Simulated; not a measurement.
# Sr2Cr2O8, a composed functional: a self-consistent calculation at fixed positions

Program: an electronic-structure code (development build), plane waves with its own PAW datasets. The cell is disordered. It was generated, and needn't be a real material.

## Input

Lengths are in Å, energies in eV and positions fractional. Keys for the starting density, mixing and convergence are left out.

```yaml
crystal:
  lattice:
    - [5.180811, 0.16805, -1.355682]
    - [0.404063, 5.295231, 1.117878]
    - [-0.273727, -0.469754, 5.335727]
  atoms:
    - { symbol: Sr, position: [0.249172, 0.458877, 0.323919] }
    - { symbol: Sr, position: [0.063306, 0.0349, 0.707275] }
    - { symbol: Cr, position: [0.675671, 0.657805, 0.719619] }
    - { symbol: Cr, position: [0.580258, 0.84917, 0.198251] }
    - { symbol: O, position: [0.747502, 0.42125, 0.444987] }
    - { symbol: O, position: [0.027365, 0.041367, 0.219553] }
    - { symbol: O, position: [0.56934, 0.079558, 0.49745] }
    - { symbol: O, position: [0.591748, 0.215536, 0.796204] }
    - { symbol: O, position: [0.749153, 0.501128, 0.129856] }
    - { symbol: O, position: [0.914596, 0.798627, 0.059668] }
    - { symbol: O, position: [0.090572, 0.57057, 0.704794] }
    - { symbol: O, position: [0.886276, 0.294128, 0.985385] }
kpoints:
  mp_grid: { grid: [4, 4, 4], shift: [0.5, 0.5, 0.0] }
magnetization:
  spin_polarized: false
scf:
  occupations: { method: fermi_dirac }
  lower_state_search: "off"
hamiltonian:
  pseudopotentials: { kind: paw }
  xc: { exchange: r2scan, correlation: pbesol }
basis:
  ecutwfc: 500
```

## Result

- Free energy: -18433.7100 eV per cell, -1536.1425 eV per atom (its zero depends on the PAW datasets)
- Energy extrapolated to zero smearing: -18433.5330 eV per cell
- Valence electrons: 96
- k-points at the start of the run: 32
- Spin: not polarised

Electrons near each atom are the smooth valence density's integral over a sphere (radii in Å: Sr 1.40, Cr 1.40, O 0.95). The spheres may overlap, only waves up to 11 Å⁻¹ are summed, and the values aren't ionic charges.

| Atom | Electrons |
|---|---|
| Sr 1 | 8.16 |
| Sr 2 | 8.13 |
| Cr 3 | 13.11 |
| Cr 4 | 13.01 |
| O 5 | 5.52 |
| O 6 | 5.53 |
| O 7 | 5.55 |
| O 8 | 5.44 |
| O 9 | 5.57 |
| O 10 | 5.60 |
| O 11 | 5.53 |
| O 12 | 5.53 |

Long-wave Fourier components of the smooth valence density, as its integral over the cell times exp(-iG·r), in electrons:

| h k l | d, Å | Re | Im |
|---|---|---|---|
| 0 1 0 | 5.369 | -3.43 | 6.77 |
| 1 0 0 | 5.084 | 0.21 | 24.6 |
| 0 0 1 | 5.061 | 0.75 | -1.19 |
| 1 0 -1 | 4.325 | 10.2 | 2.84 |
| 0 1 1 | 3.965 | 5.02 | -0.28 |
| 1 1 0 | 3.870 | -7.78 | -9.26 |
| 1 -1 0 | 3.535 | 4.85 | 1.14 |
| 0 1 -1 | 3.453 | 0.88 | 8.87 |
| 1 -1 -1 | 3.437 | -9.51 | -0.49 |
| 1 1 -1 | 3.303 | 2.01 | -8.11 |
| 1 0 1 | 3.131 | 4.98 | 8.58 |
| 1 1 1 | 2.888 | -0.37 | -0.79 |
| 0 2 0 | 2.684 | 5.18 | -2.05 |
| 2 0 -1 | 2.623 | -4.07 | 9.87 |

This state isn't known to be the ground state.
